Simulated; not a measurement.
# CuAlS2, PBE +U: a self-consistent calculation at fixed positions

Program: an electronic-structure code (development build), plane waves with its own PAW datasets. The cell is a known structure type with other elements put in, then strained and with its atoms displaced. It was generated, and needn't be a real material.

## Input

Lengths are in Å, energies in eV and positions fractional. Keys for the starting density, mixing and convergence are left out.

```yaml
crystal:
  lattice:
    - [1.685641, 2.922871, 0.057571]
    - [-1.675422, 2.916971, 0.053943]
    - [-1.671374, 1.102628, 6.814212]
  atoms:
    - { symbol: Cu, position: [0.820522, 0.344041, 0.497278] }
    - { symbol: Al, position: [0.336324, 0.335096, 0.998151] }
    - { symbol: S, position: [0.965066, 0.102763, 0.823199] }
    - { symbol: S, position: [0.740164, 0.553134, 0.181462] }
kpoints:
  mp_grid: { grid: [6, 6, 3], shift: [0.5, 0.5, 0.0] }
magnetization:
  spin_polarized: false
scf:
  occupations: { method: fermi_dirac }
hamiltonian:
  pseudopotentials: { kind: paw }
  xc: pbe
  hubbard:
    projectors: all-electron-ortho-atomic
    sites: [{ species: Cu, l: d, u_eff: 6.11 }]
    double_counting: amf
basis:
  ecutwfc: 420
```

## Result

- Free energy: -8969.1682 eV per cell, -2242.2920 eV per atom (its zero depends on the PAW datasets)
- Energy extrapolated to zero smearing: -8969.1681 eV per cell
- Valence electrons: 34
- k-points at the start of the run: 54
- Spin: not polarised

Electrons near each atom are the smooth valence density's integral over a sphere (radii in Å: Cu 1.40, Al 1.40, S 1.32). The spheres may overlap, only waves up to 11 Å⁻¹ are summed, and the values aren't ionic charges.

| Atom | Electrons |
|---|---|
| Cu 1 | 18.52 |
| Al 2 | 2.90 |
| S 3 | 5.68 |
| S 4 | 5.69 |

Eigenvalues of the Hubbard occupation matrices (for one spin):

- Cu 1 3d: 0.92 0.99 0.99 1.00 1.00

Long-wave Fourier components of the smooth valence density, as the integral over the cell of the density times exp(-iG·r), in electrons:

| h k l | d, Å | Re | Im |
|---|---|---|---|
| 0 0 1 | 6.794 | -11.3 | -0.36 |
| 0 0 2 | 3.397 | 12.0 | 0.66 |
| 1 0 0 | 2.896 | 8.22 | 15.6 |
| 0 1 1 | 2.886 | 9.53 | 15.2 |
| 1 1 0 | 2.873 | 8.66 | -15.3 |
| 1 1 1 | 2.835 | -8.15 | 13.5 |
| 1 0 -1 | 2.789 | -7.15 | -13.9 |
| 0 1 0 | 2.784 | -8.34 | -12.6 |
| 1 0 1 | 2.555 | -3.46 | -9.59 |
| 0 1 2 | 2.545 | -5.51 | -8.64 |
| 1 1 -1 | 2.491 | -5.19 | 8.62 |
| 1 1 2 | 2.417 | 5.67 | -7.84 |
| 1 0 -2 | 2.349 | 4.12 | 8.84 |
| 0 1 -1 | 2.348 | 5.93 | 7.84 |

This state isn't known to be the ground state.
